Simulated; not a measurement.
# NiTiSn, a composed functional: a self-consistent calculation at fixed positions

Program: an electronic-structure code (development build), plane waves with its own PAW datasets. The cell is strained, with displaced atoms. It was generated, and needn't be a real material.

## Input

Lengths are in Å, energies in eV and positions fractional. Keys for the starting density, mixing and convergence are left out.

```yaml
crystal:
  lattice:
    - [0.030502, 2.92683, 2.922533]
    - [2.957793, -0.011321, 2.964356]
    - [2.934577, 2.945437, 0.011894]
  atoms:
    - { symbol: Ni, position: [0.937764, 0.021441, 0.03872], spin: 2.0 }
    - { symbol: Ti, position: [0.220109, 0.247187, 0.267157], spin: 1.0 }
    - { symbol: Sn, position: [0.493691, 0.492922, 0.535071], spin: 0.0 }
kpoints:
  mp_grid: { grid: [3, 3, 3], shift: [0, 0, 0] }
magnetization:
  spin_polarized: true
scf:
  occupations: { method: fermi_dirac }
hamiltonian:
  pseudopotentials: { kind: paw }
  xc:
    exchange: pbe
    correlation: pbe
    exx: { coeff: 0.121, omega: 0.153 }
basis:
  ecutwfc: 420
```

## Result

The hybrid ran on the mesh above. Its free energy and density were then corrected to a 5×5×5 mesh, by adding the change that a PBE run showed between the two meshes.

- Free energy: -14363.0917 eV per cell, -4787.6972 eV per atom (its zero depends on the PAW datasets)
- Valence electrons: 44
- k-points at the start of the run: 14
- Spin: collinear, with every site's spin moment under 0.01 μB

Electrons near each atom are the smooth valence density's integral over a sphere (radii in Å: Ni 1.38, Ti 1.40, Sn 1.40). The spheres may overlap, only waves up to 11 Å⁻¹ are summed, and the values aren't ionic charges.

| Atom | Electrons |
|---|---|
| Ni 1 | 17.75 |
| Ti 2 | 11.39 |
| Sn 3 | 12.66 |

Long-wave Fourier components of the smooth valence density, as the integral over the cell of the density times exp(-iG·r), in electrons:

| h k l | d, Å | Re | Im |
|---|---|---|---|
| 0 1 0 | 3.420 | 5.40 | -10.3 |
| 1 1 1 | 3.403 | 4.67 | 9.34 |
| 0 0 1 | 3.384 | 4.35 | -9.38 |
| 1 0 0 | 3.356 | 5.80 | -2.60 |
| 1 0 1 | 2.942 | 14.1 | -0.03 |
| 1 1 0 | 2.937 | 14.0 | 2.63 |
| 0 1 1 | 2.931 | 13.2 | -5.75 |
| 1 2 1 | 2.094 | 21.4 | -1.24 |
| 0 1 -1 | 2.089 | 21.2 | 3.26 |
| 1 1 2 | 2.079 | 20.7 | -4.44 |
| 1 -1 0 | 2.073 | 19.7 | 6.24 |
| 2 1 1 | 2.068 | 20.1 | 5.12 |
| 1 0 -1 | 2.056 | 18.6 | 9.18 |
| 1 2 0 | 1.784 | 4.11 | 4.56 |

This state isn't known to be the ground state.
